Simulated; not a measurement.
# Se4TiZr, a composed functional +U: a self-consistent calculation at fixed positions

Program: an electronic-structure code (development build), plane waves with its own PAW datasets. The cell is a slab in vacuum. It was generated, and needn't be a real material.

## Input

Lengths are in Å, energies in eV and positions fractional. Keys for the starting density, mixing and convergence are left out.

```yaml
crystal:
  lattice:
    - [5.717013, 0.0, 0.0]
    - [0.116338, 3.667761, 0.0]
    - [0.0, 0.0, 22.31759879]
  atoms:
    - { symbol: Se, position: [0.231033, 0.025938, 0.47719112] }
    - { symbol: Se, position: [0.724492, 0.084622, 0.57551076] }
    - { symbol: Ti, position: [0.003553, 0.009518, 0.38086535] }
    - { symbol: Se, position: [0.227254, 0.592924, 0.61913465] }
    - { symbol: Se, position: [0.733683, 0.530083, 0.43172719] }
    - { symbol: Zr, position: [0.973489, 0.539658, 0.52285794] }
kpoints:
  mp_grid: { grid: [3, 5, 1], shift: [0.0, 0.0, 0.0] }
magnetization:
  spin_polarized: true
scf:
  occupations: { method: fermi_dirac }
hamiltonian:
  pseudopotentials: { kind: paw }
  xc: { exchange: r2scan, correlation: pbe }
  hubbard:
    projectors: all-electron-ortho-atomic
    sites: [{ species: Ti, l: d, u: 5.56, j: 0.99 }]
efield:
  axis: 3
  dipole_correction: true
  amplitude: 0.138
basis:
  ecutwfc: 500
```

## Result

- Free energy: -28609.9846 eV per cell, -4768.3308 eV per atom (its zero depends on the PAW datasets)
- Energy extrapolated to zero smearing: -28609.9447 eV per cell
- Valence electrons: 88
- k-points at the start of the run: 8
- Spin: collinear
- Total spin moment of the cell: about 0.4 μB

Electrons near each atom are the smooth valence density's integral over a sphere (radii in Å: Se 1.40, Ti 1.40, Zr 1.40). The spheres may overlap, only waves up to 11 Å⁻¹ are summed, and the values aren't ionic charges. The spin moments are the program's own, from other spheres that don't overlap.

| Atom | Electrons | Spin moment, μB |
|---|---|---|
| Se 1 | 15.30 | -0.06 |
| Se 2 | 15.02 | -0.27 |
| Ti 3 | 10.61 | 1.51 |
| Se 4 | 14.73 | -0.75 |
| Se 5 | 15.23 | -0.06 |
| Zr 6 | 10.23 | 0.03 |

Eigenvalues of the Hubbard occupation matrices (spin up; spin down):

- Ti 3 3d: 0.04 0.07 0.13 0.96 0.99; 0.03 0.03 0.04 0.08 0.13

Long-wave Fourier components of the smooth valence density, as its integral over the cell times exp(-iG·r), in electrons:

| h k l | d, Å | Re | Im |
|---|---|---|---|
| 0 0 1 | 22.318 | -76.3 | 2.86 |
| 0 0 2 | 11.159 | 46.9 | -3.70 |
| 0 0 3 | 7.439 | -13.5 | 1.54 |
| 1 0 0 | 5.714 | 19.3 | 1.49 |
| 0 0 4 | 5.579 | -10.6 | 2.90 |
| 1 0 1 | 5.536 | -9.55 | -7.24 |
| 1 0 -1 | 5.536 | -22.8 | 2.16 |
| 1 0 2 | 5.086 | 0.30 | 10.5 |
| 1 0 -2 | 5.086 | 17.3 | -2.15 |
| 1 0 3 | 4.532 | 2.35 | -6.81 |
| 1 0 -3 | 4.532 | -5.25 | 0.67 |
| 0 0 5 | 4.463 | 19.1 | -7.63 |
| 1 0 4 | 3.992 | 3.21 | -4.58 |
| 1 0 -4 | 3.992 | -6.93 | -1.44 |

This state isn't known to be the ground state.
